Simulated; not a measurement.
# Si2Ru2Er, PBE: a self-consistent calculation at fixed positions

Program: an electronic-structure code (development build), plane waves with its own PAW datasets. The cell matches entry 1528010 of the Crystallography Open Database, at 1.047 times its volume per atom.

## Input

Lengths are in Å, energies in eV and positions fractional. Keys for the starting density, mixing and convergence are left out.

```yaml
crystal:
  lattice:
    - [0.0, 4.087837, 0.0]
    - [4.087837, 0.0, 0.0]
    - [2.043918, 2.043918, -4.981861]
  atoms:
    - { symbol: Si, position: [0.378, 0.378, 0.244] }
    - { symbol: Si, position: [0.622, 0.622, 0.756] }
    - { symbol: Ru, position: [0.75, 0.25, 0.5] }
    - { symbol: Ru, position: [0.25, 0.75, 0.5] }
    - { symbol: Er, position: [0.0, 0.0, 0.0] }
kpoints:
  mp_grid: { grid: [5, 5, 4], shift: [0.5, 0.5, 0.0] }
magnetization:
  spin_polarized: false
scf:
  occupations: { method: fermi_dirac }
  lower_state_search: "off"
hamiltonian:
  pseudopotentials: { kind: paw }
  xc: pbe
basis:
  ecutwfc: 420
```

## Result

- Free energy: -25119.0589 eV per cell, -5023.8118 eV per atom (its zero depends on the PAW datasets)
- Energy extrapolated to zero smearing: -25118.7331 eV per cell
- Valence electrons: 62
- k-points at the start of the run: 33
- Spin: not polarised

Electrons near each atom are the smooth valence density's integral over a sphere (radii in Å: Si 1.40, Ru 1.40, Er 1.40). The spheres may overlap, only waves up to 11 Å⁻¹ are summed, and the values aren't ionic charges.

| Atom | Electrons |
|---|---|
| Si 1 | 3.93 |
| Si 2 | 3.93 |
| Ru 3 | 15.41 |
| Ru 4 | 15.41 |
| Er 5 | 19.98 |

Long-wave Fourier components of the smooth valence density, as its integral over the cell times exp(-iG·r), in electrons:

| h k l | d, Å | Re | Im |
|---|---|---|---|
| 0 0 1 | 4.982 | -7.84 | 0.00 |
| 0 1 0 | 3.782 | 13.9 | 0.00 |
| 0 1 1 | 3.782 | 13.9 | 0.00 |
| 1 0 0 | 3.782 | 13.9 | 0.00 |
| 1 0 1 | 3.782 | 13.9 | 0.00 |
| 1 1 1 | 2.890 | -2.54 | 0.00 |
| 1 -1 0 | 2.890 | -2.54 | 0.00 |
| 0 1 2 | 2.578 | 13.9 | 0.00 |
| 0 1 -1 | 2.578 | 13.9 | 0.00 |
| 1 0 2 | 2.578 | 13.9 | 0.00 |
| 1 0 -1 | 2.578 | 13.9 | 0.00 |
| 1 1 0 | 2.500 | 28.6 | 0.00 |
| 1 1 2 | 2.500 | 28.6 | 0.00 |
| 1 -1 1 | 2.500 | 28.6 | 0.00 |

This state isn't known to be the ground state.
